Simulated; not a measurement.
# ErRuO6Ba2, PBE: a self-consistent calculation at fixed positions

Program: an electronic-structure code (development build), plane waves with its own PAW datasets. The cell is a known structure type with other elements put in, then strained and with its atoms displaced. It was generated, and needn't be a real material.

## Input

Lengths are in Å, energies in eV and positions fractional. Keys for the starting density, mixing and convergence are left out.

```yaml
crystal:
  lattice:
    - [0.069652, 4.076379, 4.191478]
    - [4.074869, 0.020445, 4.240685]
    - [4.032928, 4.083646, 0.062385]
  atoms:
    - { symbol: Er, position: [0.501563, 0.499529, 0.490326] }
    - { symbol: Ru, position: [0.989995, 0.006105, 0.992947] }
    - { symbol: O, position: [0.76235, 0.240568, 0.243112] }
    - { symbol: O, position: [0.246828, 0.743522, 0.236803] }
    - { symbol: O, position: [0.260352, 0.757553, 0.736305] }
    - { symbol: O, position: [0.760224, 0.245656, 0.77666] }
    - { symbol: O, position: [0.219683, 0.233029, 0.767431] }
    - { symbol: O, position: [0.779884, 0.760024, 0.244671] }
    - { symbol: Ba, position: [0.251907, 0.250284, 0.249786] }
    - { symbol: Ba, position: [0.765365, 0.739455, 0.746392] }
kpoints:
  mp_grid: { grid: [4, 4, 4], shift: [0.0, 0.0, 0.0] }
magnetization:
  spin_polarized: false
scf:
  occupations: { method: tetrahedron }
  lower_state_search: "off"
hamiltonian:
  pseudopotentials: { kind: paw }
  xc: pbe
basis:
  ecutwfc: 420
```

## Result

- Free energy: -33275.7999 eV per cell, -3327.5800 eV per atom (its zero depends on the PAW datasets)
- Valence electrons: 94
- k-points at the start of the run: 36
- Spin: not polarised

Electrons near each atom are the smooth valence density's integral over a sphere (radii in Å: Er 1.40, Ru 1.40, O 0.95, Ba 1.40). The spheres may overlap, only waves up to 11 Å⁻¹ are summed, and the values aren't ionic charges.

| Atom | Electrons |
|---|---|
| Er 1 | 20.65 |
| Ru 2 | 16.15 |
| O 3 | 5.73 |
| O 4 | 5.70 |
| O 5 | 5.70 |
| O 6 | 5.76 |
| O 7 | 5.70 |
| O 8 | 5.70 |
| Ba 9 | 7.41 |
| Ba 10 | 7.41 |

Long-wave Fourier components of the smooth valence density, as its integral over the cell times exp(-iG·r), in electrons:

| h k l | d, Å | Re | Im |
|---|---|---|---|
| 1 1 1 | 4.780 | -1.14 | -0.24 |
| 0 1 0 | 4.748 | -4.54 | -0.47 |
| 0 0 1 | 4.685 | -3.75 | -0.67 |
| 1 0 0 | 4.673 | -2.48 | 0.85 |
| 1 1 0 | 4.184 | 29.0 | -0.38 |
| 1 0 1 | 4.070 | 28.5 | 2.78 |
| 0 1 1 | 4.018 | 28.3 | -0.29 |
| 1 2 1 | 2.938 | 21.5 | 1.18 |
| 2 1 1 | 2.922 | 21.9 | 1.35 |
| 0 1 -1 | 2.913 | 21.2 | -3.16 |
| 1 1 2 | 2.869 | 20.9 | 2.24 |
| 1 0 -1 | 2.859 | 20.9 | -0.21 |
| 1 -1 0 | 2.850 | 20.4 | 1.18 |
| 2 2 1 | 2.530 | -6.21 | 0.04 |

This state isn't known to be the ground state.
